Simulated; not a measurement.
# WCu5, a composed functional: a self-consistent calculation at fixed positions

Program: an electronic-structure code (development build), plane waves with its own PAW datasets. The cell is a known structure type with other elements put in, at an estimated volume. It was generated, and needn't be a real material.

## Input

Lengths are in Å, energies in eV and positions fractional. Keys for the starting density, mixing and convergence are left out.

```yaml
crystal:
  lattice:
    - [0.0, 3.369114, 3.369114]
    - [3.369114, 0.0, 3.369114]
    - [3.369114, 3.369114, 0.0]
  atoms:
    - { symbol: W, position: [0.0, 0.0, 0.0] }
    - { symbol: Cu, position: [0.25, 0.25, 0.25] }
    - { symbol: Cu, position: [0.625, 0.625, 0.625] }
    - { symbol: Cu, position: [0.125, 0.625, 0.625] }
    - { symbol: Cu, position: [0.625, 0.625, 0.125] }
    - { symbol: Cu, position: [0.625, 0.125, 0.625] }
kpoints:
  mp_grid: { grid: [3, 3, 3], shift: [0, 0, 0] }
magnetization:
  spin_polarized: false
scf:
  occupations: { method: fermi_dirac, width: 0.0202 }
hamiltonian:
  pseudopotentials: { kind: paw }
  xc:
    exchange: hjs_pbesol
    correlation: pbesol
    exx: { coeff: 0.325, omega: 0.294 }
basis:
  ecutwfc: 420
```

## Result

The hybrid ran on the mesh above. Its free energy and density were then corrected to a 5×5×5 mesh, by adding the change that a PBEsol run showed between the two meshes.

- Free energy: -43302.6470 eV per cell, -7217.1078 eV per atom (its zero depends on the PAW datasets)
- Valence electrons: 109
- k-points at the start of the run: 4
- Spin: not polarised

Electrons near each atom are the smooth valence density's integral over a sphere (radii in Å: W 1.40, Cu 1.40). The spheres may overlap, only waves up to 11 Å⁻¹ are summed, and the values aren't ionic charges.

| Atom | Electrons |
|---|---|
| W 1 | 12.11 |
| Cu 2 | 18.61 |
| Cu 3 | 18.93 |
| Cu 4 | 18.93 |
| Cu 5 | 18.93 |
| Cu 6 | 18.93 |

Long-wave Fourier components of the smooth valence density, as its integral over the cell times exp(-iG·r), in electrons:

| h k l | d, Å | Re | Im |
|---|---|---|---|
| 0 0 1 | 3.890 | -13.6 | 6.67 |
| 0 1 0 | 3.890 | -13.6 | 6.67 |
| 1 0 0 | 3.890 | -13.6 | 6.67 |
| 1 1 1 | 3.890 | -13.6 | -6.67 |
| 0 1 1 | 3.369 | -7.20 | 0.00 |
| 1 0 1 | 3.369 | -7.20 | 0.00 |
| 1 1 0 | 3.369 | -7.20 | 0.00 |
| 0 1 -1 | 2.382 | 18.1 | 0.00 |
| 1 0 -1 | 2.382 | 18.1 | 0.00 |
| 1 1 2 | 2.382 | 18.1 | 0.00 |
| 1 2 1 | 2.382 | 18.1 | 0.00 |
| 1 -1 0 | 2.382 | 18.1 | 0.00 |
| 2 1 1 | 2.382 | 18.1 | 0.00 |
| 0 1 2 | 2.032 | 20.3 | 27.9 |

This state isn't known to be the ground state.
